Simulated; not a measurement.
# F6Pd2, revPBE: a self-consistent calculation at fixed positions

Program: an electronic-structure code (development build), plane waves with its own PAW datasets. The cell matches entry 2310600 of the Crystallography Open Database, at 0.964 times its volume per atom.

## Input

Lengths are in Å, energies in eV and positions fractional. Keys for the starting density, mixing and convergence are left out.

```yaml
crystal:
  lattice:
    - [5.4560532, 0.0, 0.0]
    - [3.21276325, 4.40983717, 0.0]
    - [3.21276325, 1.63433656, 4.09580344]
  atoms:
    - { symbol: F, position: [0.917, 0.583, 0.25] }
    - { symbol: F, position: [0.25, 0.917, 0.583] }
    - { symbol: F, position: [0.583, 0.25, 0.917] }
    - { symbol: F, position: [0.083, 0.417, 0.75] }
    - { symbol: F, position: [0.75, 0.083, 0.417] }
    - { symbol: F, position: [0.417, 0.75, 0.083] }
    - { symbol: Pd, position: [0.0, 0.0, 0.0] }
    - { symbol: Pd, position: [0.5, 0.5, 0.5] }
kpoints:
  mp_grid: { grid: [5, 5, 5], shift: [0.0, 0.0, 0.0] }
magnetization:
  spin_polarized: false
scf:
  occupations: { method: fermi_dirac, width: 0.0235 }
  lower_state_search: "off"
hamiltonian:
  pseudopotentials: { kind: paw }
  xc: revpbe
basis:
  ecutwfc: 420
```

## Result

- Free energy: -18808.9676 eV per cell, -2351.1210 eV per atom (its zero depends on the PAW datasets)
- Energy extrapolated to zero smearing: -18808.9626 eV per cell
- Valence electrons: 78
- k-points at the start of the run: 19
- Spin: not polarised

Electrons near each atom are the smooth valence density's integral over a sphere (radii in Å: F 0.96, Pd 1.40). The spheres may overlap, only waves up to 11 Å⁻¹ are summed, and the values aren't ionic charges.

| Atom | Electrons |
|---|---|
| F 1 | 6.68 |
| F 2 | 6.68 |
| F 3 | 6.68 |
| F 4 | 6.68 |
| F 5 | 6.68 |
| F 6 | 6.68 |
| Pd 7 | 17.45 |
| Pd 8 | 17.45 |

Long-wave Fourier components of the smooth valence density, as the integral over the cell of the density times exp(-iG·r), in electrons:

| h k l | d, Å | Re | Im |
|---|---|---|---|
| 1 1 0 | 3.651 | 25.8 | 0.00 |
| 0 1 1 | 3.651 | 25.8 | 0.00 |
| 1 0 1 | 3.651 | 25.8 | 0.00 |
| 2 1 1 | 2.704 | 21.0 | 0.00 |
| 1 1 2 | 2.704 | 21.0 | 0.00 |
| 1 2 1 | 2.704 | 21.0 | 0.00 |
| 1 0 -1 | 2.474 | 4.95 | 0.00 |
| 1 -1 0 | 2.474 | 4.95 | 0.00 |
| 0 1 -1 | 2.474 | 4.95 | 0.00 |
| 2 2 2 | 2.324 | -9.31 | 0.00 |
| 2 0 1 | 2.184 | 22.5 | 0.00 |
| 2 1 0 | 2.184 | -22.5 | 0.00 |
| 0 1 2 | 2.184 | 22.5 | 0.00 |
| 0 2 1 | 2.184 | -22.5 | 0.00 |

This state isn't known to be the ground state.
